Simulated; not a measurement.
# Sr, PBE: a self-consistent calculation at fixed positions

Program: an electronic-structure code (development build), plane waves with its own PAW datasets. The cell is a known structure type with other elements put in, then strained and with its atoms displaced. It was generated, and needn't be a real material.

## Input

Lengths are in Å, energies in eV and positions fractional. Keys for the starting density, mixing and convergence are left out.

```yaml
crystal:
  lattice:
    - [-0.002724, 2.481069, 2.479707]
    - [2.475476, 0.004592, 2.472391]
    - [2.479689, 2.477966, 0.000379]
  atoms:
    - { symbol: Sr, position: [0.000885, 0.014093, 0.00519] }
kpoints:
  mp_grid: { grid: [6, 6, 6], shift: [0.0, 0.5, 0.5] }
magnetization:
  spin_polarized: false
scf:
  occupations: { method: fermi_dirac }
  lower_state_search: "off"
hamiltonian:
  pseudopotentials: { kind: paw }
  xc: pbe
basis:
  ecutwfc: 420
```

## Result

- Free energy: -3543.3683 eV per cell, -3543.3683 eV per atom (its zero depends on the PAW datasets)
- Energy extrapolated to zero smearing: -3543.3521 eV per cell
- Valence electrons: 10
- k-points at the start of the run: 108
- Spin: not polarised

Electrons near each atom are the smooth valence density's integral over a sphere (radii in Å: Sr 1.40). The spheres may overlap, only waves up to 11 Å⁻¹ are summed, and the values aren't ionic charges.

| Atom | Electrons |
|---|---|
| Sr 1 | 8.23 |

Long-wave Fourier components of the smooth valence density, as its integral over the cell times exp(-iG·r), in electrons:

| h k l | d, Å | Re | Im |
|---|---|---|---|
| 1 0 0 | 2.866 | 4.30 | -0.02 |
| 1 1 1 | 2.861 | 4.26 | -0.54 |
| 0 0 1 | 2.861 | 4.29 | -0.14 |
| 0 1 0 | 2.854 | 4.26 | -0.38 |
| 0 1 1 | 2.479 | 3.57 | -0.43 |
| 1 0 1 | 2.477 | 3.59 | -0.14 |
| 1 1 0 | 2.476 | 3.57 | -0.34 |
| 1 0 -1 | 1.754 | 1.56 | 0.04 |
| 2 1 1 | 1.754 | 1.55 | -0.21 |
| 1 1 2 | 1.753 | 1.54 | -0.25 |
| 1 -1 0 | 1.752 | 1.55 | 0.13 |
| 1 2 1 | 1.749 | 1.51 | -0.33 |
| 0 1 -1 | 1.748 | 1.54 | -0.09 |
| 1 -1 -1 | 1.496 | 0.74 | 0.09 |

This state isn't known to be the ground state.
